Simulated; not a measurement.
# Tl6Zn2O2, a composed functional: a self-consistent calculation at fixed positions

Program: an electronic-structure code (development build), plane waves with its own PAW datasets. The cell is a known structure type with other elements put in, at an estimated volume. It was generated, and needn't be a real material.

## Input

Lengths are in Å, energies in eV and positions fractional. Keys for the starting density, mixing and convergence are left out.

```yaml
crystal:
  lattice:
    - [3.274518, 5.671631, 0.0]
    - [-3.274518, 5.671631, 0.0]
    - [0.0, 0.0, 5.828031]
  atoms:
    - { symbol: Tl, position: [0.16078, 0.16078, 0.25] }
    - { symbol: Tl, position: [0.83922, 0.32156, 0.75] }
    - { symbol: Tl, position: [0.67844, 0.16078, 0.25] }
    - { symbol: Tl, position: [0.83922, 0.83922, 0.75] }
    - { symbol: Tl, position: [0.16078, 0.67844, 0.25] }
    - { symbol: Tl, position: [0.32156, 0.83922, 0.75] }
    - { symbol: Zn, position: [0.66667, 0.66666, 0.25] }
    - { symbol: Zn, position: [0.33333, 0.33334, 0.75] }
    - { symbol: O, position: [0.0, 0.0, 0.0] }
    - { symbol: O, position: [0.0, 0.0, 0.5] }
kpoints:
  mp_grid: { grid: [3, 3, 3], shift: [0.0, 0.0, 0.5] }
magnetization:
  spin_polarized: false
scf:
  occupations: { method: fermi_dirac }
  lower_state_search: "off"
hamiltonian:
  pseudopotentials: { kind: paw }
  xc: { exchange: rpw86, correlation: lyp }
basis:
  ecutwfc: 420
```

## Result

- Free energy: -76910.6321 eV per cell, -7691.0632 eV per atom (its zero depends on the PAW datasets)
- Energy extrapolated to zero smearing: -76910.5353 eV per cell
- Valence electrons: 114
- k-points at the start of the run: 6
- Spin: not polarised

Electrons near each atom are the smooth valence density's integral over a sphere (radii in Å: Tl 1.40, Zn 1.40, O 0.95). The spheres may overlap, only waves up to 11 Å⁻¹ are summed, and the values aren't ionic charges.

| Atom | Electrons |
|---|---|
| Tl 1 | 11.34 |
| Tl 2 | 11.34 |
| Tl 3 | 11.34 |
| Tl 4 | 11.34 |
| Tl 5 | 11.34 |
| Tl 6 | 11.34 |
| Zn 7 | 11.02 |
| Zn 8 | 11.02 |
| O 9 | 5.71 |
| O 10 | 5.71 |

Long-wave Fourier components of the smooth valence density, as its integral over the cell times exp(-iG·r), in electrons:

| h k l | d, Å | Re | Im |
|---|---|---|---|
| 0 1 0 | 5.672 | 13.7 | 0.00 |
| 1 0 0 | 5.672 | 13.7 | 0.00 |
| 1 1 0 | 5.672 | 13.7 | 0.00 |
| 0 1 1 | 4.065 | 2.46 | 0.00 |
| 0 1 -1 | 4.065 | -2.46 | 0.00 |
| 1 0 1 | 4.065 | 2.46 | 0.00 |
| 1 0 -1 | 4.065 | -2.46 | 0.00 |
| 1 1 1 | 4.065 | -2.46 | 0.00 |
| 1 1 -1 | 4.065 | 2.46 | 0.00 |
| 2 1 0 | 3.275 | 12.3 | 0.00 |
| 1 2 0 | 3.275 | 12.3 | 0.00 |
| 1 -1 0 | 3.275 | 12.3 | 0.00 |
| 0 0 2 | 2.914 | -48.1 | 0.00 |
| 0 2 0 | 2.836 | -18.8 | 0.00 |

This state isn't known to be the ground state.
